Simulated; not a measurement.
# CoPt2Cr, PBE: a self-consistent calculation at fixed positions

Program: an electronic-structure code (development build), plane waves with its own PAW datasets. The cell is a known structure type with other elements put in, at an estimated volume, with no exact symmetry. It was generated, and needn't be a real material.

## Input

Lengths are in Å, energies in eV and positions fractional. Keys for the starting density, mixing and convergence are left out.

```yaml
crystal:
  lattice:
    - [3.848487, 0.059456, 0.016319]
    - [0.059456, 3.878185, -0.008785]
    - [0.016007, -0.008617, 3.727122]
  atoms:
    - { symbol: Co, position: [0.491735, 0.495609, 0.001029], spin: 2.61, spin_axis: [-0.60883, -0.7003, -0.3727] }
    - { symbol: Pt, position: [0.999715, 0.491841, 0.508461] }
    - { symbol: Pt, position: [0.499271, 0.003251, 0.49127] }
    - { symbol: Cr, position: [0.000724, 0.997862, 0.002871], spin: 2.61, spin_axis: [-0.30697, 0.94995, 0.05808] }
kpoints:
  mp_grid: { grid: [5, 5, 5], shift: [0.5, 0.0, 0.5] }
magnetization:
  noncollinear: true
  spin_orbit: false
scf:
  occupations: { method: methfessel_paxton, width: 0.0273 }
hamiltonian:
  pseudopotentials: { kind: paw }
  xc: pbe
basis:
  ecutwfc: 420
```

## Result

The moments were held by a constraint that the input above leaves out: spin_locking {"lock_directions": true}.

- Free energy: -33550.5552 eV per cell, -8387.6388 eV per atom (its zero depends on the PAW datasets)
- Energy extrapolated to zero smearing: -33550.5552 eV per cell
- Valence electrons: 67
- k-points at the start of the run: 63
- Spin: spinor wavefunctions
- Total spin moment of the cell: about (-1.8, 1.5, -0.4) μB

Electrons near each atom are the smooth valence density's integral over a sphere (radii in Å: Co 1.39, Pt 1.40, Cr 1.40). The spheres may overlap, only waves up to 11 Å⁻¹ are summed, and the values aren't ionic charges. The spin moments are the program's own, under a smooth weight round each atom that overlaps its neighbours', so an atom can show some of a neighbour's spin and they needn't add up to the total.

| Atom | Electrons | Spin moment (x, y, z), μB |
|---|---|---|
| Co 1 | 16.73 | -0.83, -0.93, -0.50 |
| Pt 2 | 17.19 | -0.07, -0.06, -0.04 |
| Pt 3 | 17.19 | -0.07, -0.05, -0.04 |
| Cr 4 | 13.45 | -0.73, 2.27, 0.14 |

Long-wave Fourier components of the smooth valence density, as its integral over the cell times exp(-iG·r), in electrons:

| h k l | d, Å | Re | Im |
|---|---|---|---|
| 0 1 0 | 3.877 | -3.22 | -1.19 |
| 1 0 0 | 3.847 | -3.22 | -0.81 |
| 0 0 1 | 3.727 | -1.15 | -0.30 |
| 1 1 0 | 2.774 | 0.85 | 0.66 |
| 0 1 -1 | 2.693 | -3.21 | 1.62 |
| 1 -1 0 | 2.690 | 1.11 | 0.37 |
| 1 0 1 | 2.688 | -3.18 | 0.34 |
| 0 1 1 | 2.680 | -3.18 | -0.65 |
| 1 0 -1 | 2.665 | -3.16 | -1.59 |
| 1 1 1 | 2.228 | 32.8 | 0.99 |
| 1 1 -1 | 2.222 | 32.6 | 1.35 |
| 1 -1 1 | 2.191 | 32.1 | -0.24 |
| 1 -1 -1 | 2.171 | 31.8 | 0.12 |
| 0 2 0 | 1.938 | 27.6 | 1.06 |
